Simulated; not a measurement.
# NiSbDy, LDA with spin-orbit coupling: a self-consistent calculation at fixed positions

Program: an electronic-structure code (development build), plane waves with its own PAW datasets. The cell matches entry 1524279 of the Crystallography Open Database, at 0.999 times its volume per atom.

## Input

Lengths are in Å, energies in eV and positions fractional. Keys for the starting density, mixing and convergence are left out.

```yaml
crystal:
  lattice:
    - [0.0, 3.15263669, 3.15263669]
    - [3.15263669, 0.0, 3.15263669]
    - [3.15263669, 3.15263669, 0.0]
  atoms:
    - { symbol: Ni, position: [0.25, 0.25, 0.25], spin: 2, spin_axis: [0.70711, 0.70711, 0.0] }
    - { symbol: Sb, position: [0.0, 0.0, 0.0] }
    - { symbol: Dy, position: [0.5, 0.5, 0.5], spin: -5, spin_axis: [0.70711, 0.70711, 0.0] }
kpoints:
  mp_grid: { grid: [5, 5, 5], shift: [0.0, 0.0, 0.0] }
magnetization:
  noncollinear: true
  spin_orbit: true
scf:
  occupations: { method: fermi_dirac, width: 0.0146 }
hamiltonian:
  pseudopotentials: { kind: paw_fr }
  xc: lda
basis:
  ecutwfc: 420
```

## Result

- Free energy: -22516.5520 eV per cell, -7505.5173 eV per atom (its zero depends on the PAW datasets)
- Energy extrapolated to zero smearing: -22516.5468 eV per cell
- Valence electrons: 53
- k-points at the start of the run: 45
- Spin: spinor wavefunctions
- Total spin moment of the cell: about (-3.4, -3.4, 0.0) μB

Electrons near each atom are the smooth valence density's integral over a sphere (radii in Å: Ni 1.38, Sb 1.40, Dy 1.40). The spheres may overlap, only waves up to 11 Å⁻¹ are summed, and the values aren't ionic charges. The spin moments are the program's own, under a smooth weight round each atom that overlaps its neighbours', so an atom can show some of a neighbour's spin and they needn't add up to the total.

| Atom | Electrons | Spin moment (x, y, z), μB |
|---|---|---|
| Ni 1 | 17.81 | -0.07, -0.07, 0.00 |
| Sb 2 | 13.32 | 0.00, 0.00, 0.00 |
| Dy 3 | 17.96 | -3.20, -3.20, 0.00 |

Long-wave Fourier components of the smooth valence density, as its integral over the cell times exp(-iG·r), in electrons:

| h k l | d, Å | Re | Im |
|---|---|---|---|
| 0 0 1 | 3.640 | -3.94 | -14.8 |
| 0 1 0 | 3.640 | -3.94 | -14.8 |
| 1 0 0 | 3.640 | -3.94 | -14.8 |
| 1 1 1 | 3.640 | -3.94 | 14.8 |
| 0 1 1 | 3.153 | 8.29 | 0.00 |
| 1 0 1 | 3.153 | 8.29 | 0.00 |
| 1 1 0 | 3.153 | 8.29 | 0.00 |
| 0 1 -1 | 2.229 | 27.7 | 0.00 |
| 1 0 -1 | 2.229 | 27.7 | 0.00 |
| 1 1 2 | 2.229 | 27.7 | 0.00 |
| 1 2 1 | 2.229 | 27.7 | 0.00 |
| 1 -1 0 | 2.229 | 27.7 | 0.00 |
| 2 1 1 | 2.229 | 27.7 | 0.00 |
| 1 1 -1 | 1.901 | -2.55 | -9.94 |

This state isn't known to be the ground state. An open f shell has many self-consistent states, and a run often ends in a higher one.
